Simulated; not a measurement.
# LuPd3B, PBE: a self-consistent calculation at fixed positions

Program: an electronic-structure code (development build), plane waves with its own PAW datasets. The cell is a known structure type with other elements put in, then strained and with its atoms displaced. It was generated, and needn't be a real material.

## Input

Lengths are in Å, energies in eV and positions fractional. Keys for the starting density, mixing and convergence are left out.

```yaml
crystal:
  lattice:
    - [4.115129, -0.007255, 0.006846]
    - [-0.007255, 3.961954, 0.019527]
    - [0.006846, 0.019527, 4.047102]
  atoms:
    - { symbol: Lu, position: [0.967518, 0.980851, 0.033662] }
    - { symbol: Pd, position: [0.990146, 0.501435, 0.485761] }
    - { symbol: Pd, position: [0.469843, 0.003882, 0.520788] }
    - { symbol: Pd, position: [0.459118, 0.536686, 0.999435] }
    - { symbol: B, position: [0.501055, 0.544684, 0.436322] }
kpoints:
  mp_grid: { grid: [5, 5, 5], shift: [0.5, 0.0, 0.5] }
magnetization:
  spin_polarized: false
scf:
  occupations: { method: gaussian, width: 0.2668 }
  lower_state_search: "off"
hamiltonian:
  pseudopotentials: { kind: paw }
  xc: pbe
basis:
  ecutwfc: 420
```

## Result

- Free energy: -35807.7306 eV per cell, -7161.5461 eV per atom (its zero depends on the PAW datasets)
- Energy extrapolated to zero smearing: -35807.6894 eV per cell
- Valence electrons: 82
- k-points at the start of the run: 63
- Spin: not polarised

Electrons near each atom are the smooth valence density's integral over a sphere (radii in Å: Lu 1.40, Pd 1.40, B 1.15). The spheres may overlap, only waves up to 11 Å⁻¹ are summed, and the values aren't ionic charges.

| Atom | Electrons |
|---|---|
| Lu 1 | 23.12 |
| Pd 2 | 17.83 |
| Pd 3 | 17.92 |
| Pd 4 | 17.99 |
| B 5 | 4.07 |

Long-wave Fourier components of the smooth valence density, as its integral over the cell times exp(-iG·r), in electrons:

| h k l | d, Å | Re | Im |
|---|---|---|---|
| 1 0 0 | 4.115 | 4.18 | -1.30 |
| 0 0 1 | 4.047 | 3.78 | -4.36 |
| 0 1 0 | 3.962 | 4.22 | 5.90 |
| 1 0 1 | 2.890 | 7.17 | -3.57 |
| 1 0 -1 | 2.881 | 5.03 | 7.23 |
| 1 -1 0 | 2.859 | 5.62 | 3.83 |
| 1 1 0 | 2.849 | 5.98 | 2.76 |
| 0 1 1 | 2.845 | 7.06 | 3.82 |
| 0 1 -1 | 2.817 | 5.82 | 4.84 |
| 1 -1 -1 | 2.340 | 38.7 | 11.5 |
| 1 1 1 | 2.340 | 40.7 | 3.40 |
| 1 -1 1 | 2.330 | 39.6 | 4.05 |
| 1 1 -1 | 2.319 | 38.3 | 10.4 |
| 2 0 0 | 2.058 | 33.9 | 12.7 |

This state isn't known to be the ground state.
